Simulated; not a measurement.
# CaH2, r2SCAN: a self-consistent calculation at fixed positions

Program: an electronic-structure code (development build), plane waves with its own PAW datasets. The cell is a known structure type with other elements put in, then strained and with its atoms displaced. It was generated, and needn't be a real material.

## Input

Lengths are in Å, energies in eV and positions fractional. Keys for the starting density, mixing and convergence are left out.

```yaml
crystal:
  lattice:
    - [0.000284, 2.518392, 2.520887]
    - [2.520455, -0.001248, 2.52242]
    - [2.519039, 2.518509, 0.000167]
  atoms:
    - { symbol: Ca, position: [0.982435, 0.012424, 0.985016] }
    - { symbol: H, position: [0.261563, 0.2168, 0.303428] }
    - { symbol: H, position: [0.739483, 0.720817, 0.792867] }
kpoints:
  mp_grid: { grid: [6, 6, 6], shift: [0.0, 0.5, 0.0] }
magnetization:
  spin_polarized: false
scf:
  occupations: { method: fermi_dirac }
  lower_state_search: "off"
hamiltonian:
  pseudopotentials: { kind: paw }
  xc: r2scan
basis:
  ecutwfc: 500
```

## Result

- Free energy: -1855.0511 eV per cell, -618.3504 eV per atom (its zero depends on the PAW datasets)
- Energy extrapolated to zero smearing: -1855.0509 eV per cell
- Valence electrons: 12
- k-points at the start of the run: 108
- Spin: not polarised

Electrons near each atom are the smooth valence density's integral over a sphere (radii in Å: Ca 1.40, H 0.66). The spheres may overlap, only waves up to 11 Å⁻¹ are summed, and the values aren't ionic charges.

| Atom | Electrons |
|---|---|
| Ca 1 | 8.66 |
| H 2 | 0.73 |
| H 3 | 0.73 |

Long-wave Fourier components of the smooth valence density, as the integral over the cell of the density times exp(-iG·r), in electrons:

| h k l | d, Å | Re | Im |
|---|---|---|---|
| 0 1 0 | 2.912 | 5.56 | -0.41 |
| 1 1 1 | 2.910 | 5.66 | 0.67 |
| 0 0 1 | 2.909 | 5.48 | 0.50 |
| 1 0 0 | 2.909 | 5.41 | 0.60 |
| 1 1 0 | 2.522 | 3.34 | -0.13 |
| 0 1 1 | 2.520 | 3.32 | 0.23 |
| 1 0 1 | 2.519 | 3.29 | 1.42 |
| 1 2 1 | 1.783 | 3.83 | 0.22 |
| 0 1 -1 | 1.783 | 3.69 | -0.10 |
| 1 -1 0 | 1.782 | 3.76 | 0.39 |
| 1 0 -1 | 1.782 | 3.80 | 0.30 |
| 2 1 1 | 1.782 | 3.73 | 0.60 |
| 1 1 2 | 1.781 | 3.68 | 0.31 |
| 1 2 0 | 1.521 | 2.08 | -0.08 |

This state isn't known to be the ground state.
